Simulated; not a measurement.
# Cu2F2, r2SCAN with spin-orbit coupling: a self-consistent calculation at fixed positions

Program: an electronic-structure code (development build), plane waves with its own PAW datasets. The cell is strained, with displaced atoms. It was generated, and needn't be a real material.

## Input

Lengths are in Å, energies in eV and positions fractional. Keys for the starting density, mixing and convergence are left out.

```yaml
crystal:
  lattice:
    - [-2.152454, 0.045567, 2.113429]
    - [2.158764, 0.007973, 2.119739]
    - [-0.037594, 4.194621, 0.05354]
  atoms:
    - { symbol: Cu, position: [0.979929, 0.9982, 0.001302], spin: 1, spin_axis: [-0.00896, 0.99988, 0.01276] }
    - { symbol: Cu, position: [0.503767, 0.503884, 0.498476], spin: 1, spin_axis: [-0.00896, 0.99988, 0.01276] }
    - { symbol: F, position: [0.9945, 0.504526, 0.245907] }
    - { symbol: F, position: [0.500764, 0.989379, 0.744866] }
kpoints:
  mp_grid: { grid: [6, 6, 4], shift: [0.0, 0.5, 0.0] }
magnetization:
  noncollinear: true
  spin_orbit: true
scf:
  occupations: { method: fermi_dirac, width: 0.1188 }
hamiltonian:
  pseudopotentials: { kind: paw_fr }
  xc: r2scan
basis:
  ecutwfc: 500
```

## Result

- Free energy: -14874.1611 eV per cell, -3718.5403 eV per atom (its zero depends on the PAW datasets)
- Energy extrapolated to zero smearing: -14874.1300 eV per cell
- Valence electrons: 52
- k-points at the start of the run: 144
- Spin: spinor wavefunctions, with every site's spin moment under 0.01 μB

Electrons near each atom are the smooth valence density's integral over a sphere (radii in Å: Cu 1.40, F 0.96). The spheres may overlap, only waves up to 11 Å⁻¹ are summed, and the values aren't ionic charges.

| Atom | Electrons |
|---|---|
| Cu 1 | 19.85 |
| Cu 2 | 19.91 |
| F 3 | 6.92 |
| F 4 | 6.91 |

Long-wave Fourier components of the smooth valence density, as its integral over the cell times exp(-iG·r), in electrons:

| h k l | d, Å | Re | Im |
|---|---|---|---|
| 0 0 1 | 4.193 | -0.04 | -0.29 |
| 0 1 0 | 3.025 | 0.00 | 1.04 |
| 1 0 0 | 3.015 | -0.12 | 2.41 |
| 1 0 1 | 2.484 | 27.0 | -8.23 |
| 0 1 1 | 2.460 | 26.1 | 9.38 |
| 0 1 -1 | 2.447 | 26.4 | -9.70 |
| 1 0 -1 | 2.413 | 26.3 | 10.7 |
| 1 -1 0 | 2.155 | 15.7 | 1.45 |
| 1 1 0 | 2.116 | 15.5 | 0.79 |
| 0 0 2 | 2.097 | 15.5 | -0.46 |
| 1 -1 1 | 1.931 | -0.54 | 1.07 |
| 1 1 1 | 1.909 | 0.16 | 1.88 |
| 1 -1 -1 | 1.903 | 0.43 | 1.44 |
| 1 1 -1 | 1.870 | -0.29 | 2.22 |

This state isn't known to be the ground state.
